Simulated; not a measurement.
# Zn4F8, r2SCAN: a self-consistent calculation at fixed positions

Program: an electronic-structure code (development build), plane waves with its own PAW datasets. The cell is a slab in vacuum. It was generated, and needn't be a real material.

## Input

Lengths are in Å, energies in eV and positions fractional. Keys for the starting density, mixing and convergence are left out.

```yaml
crystal:
  lattice:
    - [4.593739, 0.0, 0.0]
    - [-0.188239, 4.893884, 0.0]
    - [0.0, 0.0, 16.57492]
  atoms:
    - { symbol: Zn, position: [0.012065, 0.982306, 0.132857] }
    - { symbol: Zn, position: [0.034766, 0.0148, 0.319427] }
    - { symbol: Zn, position: [0.50435, 0.477895, 0.046818] }
    - { symbol: Zn, position: [0.533613, 0.493481, 0.22218] }
    - { symbol: F, position: [0.289423, 0.69978, 0.135419] }
    - { symbol: F, position: [0.342209, 0.717758, 0.314678] }
    - { symbol: F, position: [0.804101, 0.798659, 0.045815] }
    - { symbol: F, position: [0.80983, 0.797252, 0.237366] }
    - { symbol: F, position: [0.723212, 0.282954, 0.139692] }
    - { symbol: F, position: [0.760993, 0.282623, 0.319679] }
    - { symbol: F, position: [0.230089, 0.208985, 0.04711] }
    - { symbol: F, position: [0.208123, 0.201941, 0.227849] }
kpoints:
  mp_grid: { grid: [4, 4, 1], shift: [0.0, 0.5, 0.0] }
magnetization:
  spin_polarized: false
scf:
  occupations: { method: fermi_dirac }
  lower_state_search: "off"
hamiltonian:
  pseudopotentials: { kind: paw }
  xc: r2scan
basis:
  ecutwfc: 500
```

## Result

- Free energy: -19785.0307 eV per cell, -1648.7526 eV per atom (its zero depends on the PAW datasets)
- Energy extrapolated to zero smearing: -19785.0307 eV per cell
- Valence electrons: 104
- k-points at the start of the run: 8
- Spin: not polarised

Electrons near each atom are the smooth valence density's integral over a sphere (radii in Å: Zn 1.40, F 0.96). The spheres may overlap, only waves up to 11 Å⁻¹ are summed, and the values aren't ionic charges.

| Atom | Electrons |
|---|---|
| Zn 1 | 11.64 |
| Zn 2 | 11.55 |
| Zn 3 | 11.47 |
| Zn 4 | 11.52 |
| F 5 | 6.77 |
| F 6 | 6.70 |
| F 7 | 6.72 |
| F 8 | 6.78 |
| F 9 | 6.77 |
| F 10 | 6.73 |
| F 11 | 6.77 |
| F 12 | 6.78 |

Long-wave Fourier components of the smooth valence density, as its integral over the cell times exp(-iG·r), in electrons:

| h k l | d, Å | Re | Im |
|---|---|---|---|
| 0 0 1 | 16.575 | 34.4 | -75.6 |
| 0 0 2 | 8.287 | -22.8 | -26.4 |
| 0 0 3 | 5.525 | 8.72 | -3.11 |
| 0 1 0 | 4.894 | 1.47 | -1.80 |
| 0 1 1 | 4.694 | -6.66 | -3.93 |
| 0 1 -1 | 4.694 | -4.72 | 2.98 |
| 1 0 0 | 4.590 | 1.20 | 0.06 |
| 1 0 1 | 4.424 | -5.23 | -3.88 |
| 1 0 -1 | 4.424 | -5.95 | 3.18 |
| 0 1 2 | 4.214 | -4.24 | 4.49 |
| 0 1 -2 | 4.214 | -4.59 | -5.28 |
| 0 0 4 | 4.144 | 2.77 | -25.1 |
| 1 0 2 | 4.016 | -5.22 | 2.93 |
| 1 0 -2 | 4.016 | -4.66 | -5.17 |

This state isn't known to be the ground state.
